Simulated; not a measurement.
# AsF5, PBE: a self-consistent calculation at fixed positions

Program: an electronic-structure code (development build), plane waves with its own PAW datasets. The system is an isolated atom, molecule or cluster in a periodic box.

## Input

Lengths are in Å, energies in eV and positions fractional. Keys for the starting density, mixing and convergence are left out.

```yaml
crystal:
  lattice:
    - [10.095476, 0.0, 0.0]
    - [0.0, 10.274336, 0.0]
    - [0.0, 0.0, 9.721976]
  atoms:
    - { symbol: As, position: [0.498471899, 0.508481036, 0.481450208] }
    - { symbol: F, position: [0.422157028, 0.637464864, 0.416513122] }
    - { symbol: F, position: [0.590914954, 0.513987177, 0.616867214] }
    - { symbol: F, position: [0.481900324, 0.362535136, 0.39923449] }
    - { symbol: F, position: [0.631041902, 0.540411416, 0.383132786] }
    - { symbol: F, position: [0.368958098, 0.473024441, 0.576105694] }
kpoints:
  mp_grid: { grid: [1, 1, 1], shift: [0.0, 0.0, 0.0] }
magnetization:
  spin_polarized: false
scf:
  occupations: { method: fermi_dirac }
  lower_state_search: "off"
hamiltonian:
  pseudopotentials: { kind: paw }
  xc: pbe
basis:
  ecutwfc: 420
```

## Result

- Free energy: -8895.8650 eV per cell, -1482.6442 eV per atom (its zero depends on the PAW datasets)
- Energy extrapolated to zero smearing: -8895.8650 eV per cell
- Valence electrons: 50
- k-points at the start of the run: 1
- Spin: not polarised

Electrons near each atom are the smooth valence density's integral over a sphere (radii in Å: As 1.40, F 0.96). The spheres may overlap, only waves up to 11 Å⁻¹ are summed, and the values aren't ionic charges.

| Atom | Electrons |
|---|---|
| As 1 | 18.30 |
| F 2 | 6.79 |
| F 3 | 6.83 |
| F 4 | 6.75 |
| F 5 | 6.79 |
| F 6 | 6.83 |

Long-wave Fourier components of the smooth valence density, as its integral over the cell times exp(-iG·r), in electrons:

| h k l | d, Å | Re | Im |
|---|---|---|---|
| 0 1 0 | 10.274 | -43.3 | 1.89 |
| 1 0 0 | 10.095 | -42.0 | -0.42 |
| 0 0 1 | 9.722 | -41.6 | -6.02 |
| 1 1 0 | 7.201 | 35.5 | -1.86 |
| 1 -1 0 | 7.201 | 36.7 | 0.10 |
| 0 1 1 | 7.062 | 37.0 | 1.48 |
| 0 1 -1 | 7.062 | 35.3 | -4.82 |
| 1 0 1 | 7.003 | 36.5 | 7.19 |
| 1 0 -1 | 7.003 | 34.1 | -4.17 |
| 1 1 1 | 5.787 | -32.0 | -3.07 |
| 1 1 -1 | 5.787 | -28.4 | 4.29 |
| 1 -1 1 | 5.787 | -32.3 | -3.82 |
| 1 -1 -1 | 5.787 | -29.2 | 1.09 |
| 0 2 0 | 5.137 | 28.3 | -3.41 |

This state isn't known to be the ground state.
